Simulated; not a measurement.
# B4Fe4Ho2, r2SCAN +U: a self-consistent calculation at fixed positions

Program: an electronic-structure code (development build), plane waves with its own PAW datasets. The cell matches entry 1510689 of the Crystallography Open Database, at 1.045 times its volume per atom.

## Input

Lengths are in Å, energies in eV and positions fractional. Keys for the starting density, mixing and convergence are left out.

```yaml
crystal:
  lattice:
    - [0.0, 0.0, 9.56395815]
    - [-3.57900057, 3.57900057, 0.0]
    - [1.78950029, 1.78950029, -4.78197907]
  atoms:
    - { symbol: B, position: [0.375, 0.0, 0.0] }
    - { symbol: B, position: [0.875, 0.5, 0.0] }
    - { symbol: B, position: [0.125, 0.5, 0.0] }
    - { symbol: B, position: [0.625, 0.0, 0.0] }
    - { symbol: Fe, position: [0.0, 0.75, 0.5], spin: 4.0 }
    - { symbol: Fe, position: [0.5, 0.25, 0.5], spin: 4.0 }
    - { symbol: Fe, position: [0.0, 0.25, 0.5], spin: 4.0 }
    - { symbol: Fe, position: [0.5, 0.75, 0.5], spin: 4.0 }
    - { symbol: Ho, position: [0.0, 0.0, 0.0], spin: 4.0 }
    - { symbol: Ho, position: [0.5, 0.5, 0.0], spin: 4.0 }
kpoints:
  mp_grid: { grid: [4, 4, 7], shift: [0.0, 0.0, 0.5] }
magnetization:
  spin_polarized: true
scf:
  occupations: { method: fermi_dirac, width: 0.0102 }
  lower_state_search: full
hamiltonian:
  pseudopotentials: { kind: paw }
  xc: r2scan
  hubbard:
    projectors: atomic
    sites:
      - { species: Fe, l: d, u_eff: 4.75 }
      - { species: Ho, l: f, u_eff: 3.25 }
basis:
  ecutwfc: 500
```

## Result

- Free energy: -41224.6577 eV per cell, -4122.4658 eV per atom (its zero depends on the PAW datasets)
- Energy extrapolated to zero smearing: -41224.6574 eV per cell
- Valence electrons: 118
- k-points at the start of the run: 58 (the crystal's symmetry wasn't imposed)
- Spin: collinear
- Total spin moment of the cell: about -1.3 μB

Electrons near each atom are the smooth valence density's integral over a sphere (radii in Å: B 1.15, Fe 1.40, Ho 1.40). The spheres may overlap, only waves up to 11 Å⁻¹ are summed, and the values aren't ionic charges. The spin moments are the program's own, from other spheres that don't overlap.

| Atom | Electrons | Spin moment, μB |
|---|---|---|
| B 1 | 2.85 | 0.17 |
| B 2 | 2.85 | 0.17 |
| B 3 | 2.85 | 0.20 |
| B 4 | 2.85 | 0.20 |
| Fe 5 | 16.17 | -2.54 |
| Fe 6 | 16.17 | -2.54 |
| Fe 7 | 16.17 | -2.54 |
| Fe 8 | 16.17 | -2.54 |
| Ho 9 | 18.87 | 4.08 |
| Ho 10 | 18.87 | 4.08 |

Long-wave Fourier components of the smooth valence density, as its integral over the cell times exp(-iG·r), in electrons:

| h k l | d, Å | Re | Im |
|---|---|---|---|
| 2 0 -1 | 4.782 | -21.1 | -0.02 |
| 1 1 0 | 3.352 | 24.2 | 0.00 |
| 1 -1 0 | 3.352 | 24.2 | 0.00 |
| 1 1 -1 | 3.352 | 24.2 | 0.00 |
| 1 -1 -1 | 3.352 | 24.2 | 0.00 |
| 0 0 1 | 2.531 | -13.6 | 0.00 |
| 0 2 0 | 2.531 | -13.6 | 0.00 |
| 4 0 -2 | 2.391 | 57.8 | -0.01 |
| 3 1 -1 | 2.381 | 24.7 | 0.00 |
| 3 -1 -1 | 2.381 | 24.7 | 0.00 |
| 3 1 -2 | 2.381 | 24.7 | 0.00 |
| 3 -1 -2 | 2.381 | 24.7 | 0.00 |
| 0 1 1 | 2.264 | -0.06 | 0.00 |
| 0 1 -1 | 2.264 | 0.06 | 0.00 |

This state isn't known to be the ground state. An open f shell has many self-consistent states, and a run often ends in a higher one.
